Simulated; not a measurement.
# Se4Si4Tl6, a composed functional: a self-consistent calculation at fixed positions

Program: an electronic-structure code (development build), plane waves with its own PAW datasets. The cell is a known structure type with other elements put in, at an estimated volume. It was generated, and needn't be a real material.

## Input

Lengths are in Å, energies in eV and positions fractional. Keys for the starting density, mixing and convergence are left out.

```yaml
crystal:
  lattice:
    - [-4.495669, 4.495669, 4.495669]
    - [4.495669, -4.495669, 4.495669]
    - [4.495669, 4.495669, -4.495669]
  atoms:
    - { symbol: Se, position: [0.548, 0.548, 0.548] }
    - { symbol: Se, position: [0.5, 0.0, 0.952] }
    - { symbol: Se, position: [0.952, 0.5, 0.0] }
    - { symbol: Se, position: [0.0, 0.952, 0.5] }
    - { symbol: Si, position: [0.028, 0.028, 0.028] }
    - { symbol: Si, position: [0.5, 0.0, 0.472] }
    - { symbol: Si, position: [0.472, 0.5, 0.0] }
    - { symbol: Si, position: [0.0, 0.472, 0.5] }
    - { symbol: Tl, position: [0.25, 0.555, 0.305] }
    - { symbol: Tl, position: [0.75, 0.945, 0.195] }
    - { symbol: Tl, position: [0.305, 0.25, 0.555] }
    - { symbol: Tl, position: [0.195, 0.75, 0.945] }
    - { symbol: Tl, position: [0.555, 0.305, 0.25] }
    - { symbol: Tl, position: [0.945, 0.195, 0.75] }
kpoints:
  mp_grid: { grid: [3, 3, 3], shift: [0.0, 0.0, 0.0] }
magnetization:
  spin_polarized: false
scf:
  occupations: { method: fermi_dirac }
  lower_state_search: "off"
hamiltonian:
  pseudopotentials: { kind: paw }
  xc: { exchange: r2scan, correlation: pbesol }
basis:
  ecutwfc: 500
```

## Result

- Free energy: -93326.0898 eV per cell, -6666.1493 eV per atom (its zero depends on the PAW datasets)
- Energy extrapolated to zero smearing: -93325.9213 eV per cell
- Valence electrons: 158
- k-points at the start of the run: 4
- Spin: not polarised

Electrons near each atom are the smooth valence density's integral over a sphere (radii in Å: Se 1.40, Si 1.40, Tl 1.40). The spheres may overlap, only waves up to 11 Å⁻¹ are summed, and the values aren't ionic charges.

| Atom | Electrons |
|---|---|
| Se 1 | 15.24 |
| Se 2 | 15.24 |
| Se 3 | 15.24 |
| Se 4 | 15.24 |
| Si 5 | 2.89 |
| Si 6 | 2.89 |
| Si 7 | 2.89 |
| Si 8 | 2.89 |
| Tl 9 | 11.41 |
| Tl 10 | 11.41 |
| Tl 11 | 11.41 |
| Tl 12 | 11.41 |
| Tl 13 | 11.41 |
| Tl 14 | 11.41 |

Long-wave Fourier components of the smooth valence density, as its integral over the cell times exp(-iG·r), in electrons:

| h k l | d, Å | Re | Im |
|---|---|---|---|
| 0 0 1 | 6.358 | 0.00 | -5.65 |
| 0 1 0 | 6.358 | 0.00 | -5.65 |
| 0 1 -1 | 6.358 | 0.00 | 5.65 |
| 1 0 0 | 6.358 | 0.00 | -5.65 |
| 1 0 -1 | 6.358 | 0.00 | -5.65 |
| 1 -1 0 | 6.358 | 0.00 | 5.65 |
| 1 1 -1 | 4.496 | -56.3 | 0.00 |
| 1 -1 1 | 4.496 | -56.3 | 0.00 |
| 1 -1 -1 | 4.496 | -56.3 | 0.00 |
| 0 1 1 | 3.671 | 8.37 | 13.8 |
| 0 1 -2 | 3.671 | 8.37 | 13.8 |
| 1 0 1 | 3.671 | 8.37 | 13.8 |
| 1 0 -2 | 3.671 | -8.37 | -13.8 |
| 1 -2 0 | 3.671 | 8.37 | 13.8 |

This state isn't known to be the ground state.
